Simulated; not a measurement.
# SiCaO4Li2, r2SCAN: a self-consistent calculation at fixed positions

Program: an electronic-structure code (development build), plane waves with its own PAW datasets. The cell is strained, with displaced atoms. It was generated, and needn't be a real material.

## Input

Lengths are in Å, energies in eV and positions fractional. Keys for the starting density, mixing and convergence are left out.

```yaml
crystal:
  lattice:
    - [-2.580426, 2.544799, 3.28117]
    - [2.580484, -2.538846, 3.276583]
    - [2.603039, 2.561459, -3.276538]
  atoms:
    - { symbol: Si, position: [0.052116, 0.006066, 0.033587] }
    - { symbol: Ca, position: [0.555736, 0.526216, 0.049223] }
    - { symbol: O, position: [0.300452, 0.364219, 0.366433] }
    - { symbol: O, position: [0.649878, 0.020006, 0.99392] }
    - { symbol: O, position: [0.92934, 0.914076, 0.574019] }
    - { symbol: O, position: [0.049747, 0.684439, 0.970603] }
    - { symbol: Li, position: [0.718528, 0.261661, 0.44747] }
    - { symbol: Li, position: [0.280416, 0.777004, 0.528703] }
kpoints:
  mp_grid: { grid: [5, 5, 5], shift: [0.5, 0.5, 0.5] }
magnetization:
  spin_polarized: false
scf:
  occupations: { method: gaussian, width: 0.0189 }
  lower_state_search: "off"
hamiltonian:
  pseudopotentials: { kind: paw }
  xc: r2scan
basis:
  ecutwfc: 500
```

## Result

- Free energy: -5155.4982 eV per cell, -644.4373 eV per atom (its zero depends on the PAW datasets)
- Energy extrapolated to zero smearing: -5155.4982 eV per cell
- Valence electrons: 44
- k-points at the start of the run: 63
- Spin: not polarised

Electrons near each atom are the smooth valence density's integral over a sphere (radii in Å: Si 1.40, Ca 1.40, O 0.95, Li 1.40). The spheres may overlap, only waves up to 11 Å⁻¹ are summed, and the values aren't ionic charges.

| Atom | Electrons |
|---|---|
| Si 1 | 6.95 |
| Ca 2 | 8.59 |
| O 3 | 5.90 |
| O 4 | 5.77 |
| O 5 | 5.76 |
| O 6 | 5.98 |
| Li 7 | 3.49 |
| Li 8 | 3.98 |

Long-wave Fourier components of the smooth valence density, as the integral over the cell of the density times exp(-iG·r), in electrons:

| h k l | d, Å | Re | Im |
|---|---|---|---|
| 0 1 0 | 4.066 | -0.64 | 4.04 |
| 1 0 -1 | 4.066 | -2.27 | -0.05 |
| 1 0 0 | 4.032 | -0.64 | 1.77 |
| 0 1 -1 | 4.025 | 2.23 | -1.02 |
| 0 0 1 | 3.654 | 5.78 | -2.94 |
| 1 -1 0 | 3.622 | 6.55 | -0.67 |
| 1 1 -1 | 3.279 | -0.67 | -0.87 |
| 1 -1 -1 | 2.592 | -4.69 | 1.54 |
| 1 -1 1 | 2.553 | -1.94 | -4.31 |
| 1 1 0 | 2.442 | 5.58 | 11.2 |
| 1 1 -2 | 2.439 | 9.93 | 12.3 |
| 2 0 -1 | 2.432 | 8.95 | -16.4 |
| 0 2 -1 | 2.429 | 6.10 | -11.3 |
| 0 1 1 | 2.187 | -6.86 | 7.61 |

This state isn't known to be the ground state.
